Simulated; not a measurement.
# Mg2, r2SCAN: a self-consistent calculation at fixed positions

Program: an electronic-structure code (development build), plane waves with its own PAW datasets. The system is an isolated atom, molecule or cluster in a periodic box.

## Input

Lengths are in Å, energies in eV and positions fractional. Keys for the starting density, mixing and convergence are left out.

```yaml
crystal:
  lattice:
    - [12.94257, 0.0, 0.0]
    - [0.0, 11.629169, 0.0]
    - [0.0, 0.0, 11.211329]
  atoms:
    - { symbol: Mg, position: [0.673927, 0.496633, 0.598259] }
    - { symbol: Mg, position: [0.555182, 0.667689, 0.471213] }
kpoints:
  mp_grid: { grid: [1, 1, 1], shift: [0.0, 0.0, 0.0] }
magnetization:
  spin_polarized: false
scf:
  occupations: { method: fermi_dirac }
  lower_state_search: "off"
hamiltonian:
  pseudopotentials: { kind: paw }
  xc: r2scan
basis:
  ecutwfc: 500
```

## Result

- Free energy: -3849.3220 eV per cell, -1924.6610 eV per atom (its zero depends on the PAW datasets)
- Energy extrapolated to zero smearing: -3849.3218 eV per cell
- Valence electrons: 20
- k-points at the start of the run: 1
- Spin: not polarised

Electrons near each atom are the smooth valence density's integral over a sphere (radii in Å: Mg 1.40). The spheres may overlap, only waves up to 11 Å⁻¹ are summed, and the values aren't ionic charges.

| Atom | Electrons |
|---|---|
| Mg 1 | 8.74 |
| Mg 2 | 8.74 |

Long-wave Fourier components of the smooth valence density, as its integral over the cell times exp(-iG·r), in electrons:

| h k l | d, Å | Re | Im |
|---|---|---|---|
| 1 0 0 | 12.943 | -13.6 | 11.9 |
| 0 1 0 | 11.629 | -14.4 | 8.15 |
| 0 0 1 | 11.211 | -17.3 | 3.83 |
| 1 1 0 | 8.650 | 6.09 | -17.5 |
| 1 -1 0 | 8.650 | 11.1 | -2.30 |
| 1 0 1 | 8.474 | 7.88 | -10.7 |
| 1 0 -1 | 8.474 | 16.4 | -9.01 |
| 0 1 1 | 8.071 | 13.7 | -12.4 |
| 0 1 -1 | 8.071 | 10.4 | -3.20 |
| 1 1 1 | 6.849 | -2.05 | 17.5 |
| 1 1 -1 | 6.849 | -8.05 | 13.0 |
| 1 -1 1 | 6.849 | -4.14 | 1.86 |
| 1 -1 -1 | 6.849 | -15.8 | -0.23 |
| 2 0 0 | 6.471 | 1.72 | -13.0 |

This state isn't known to be the ground state.
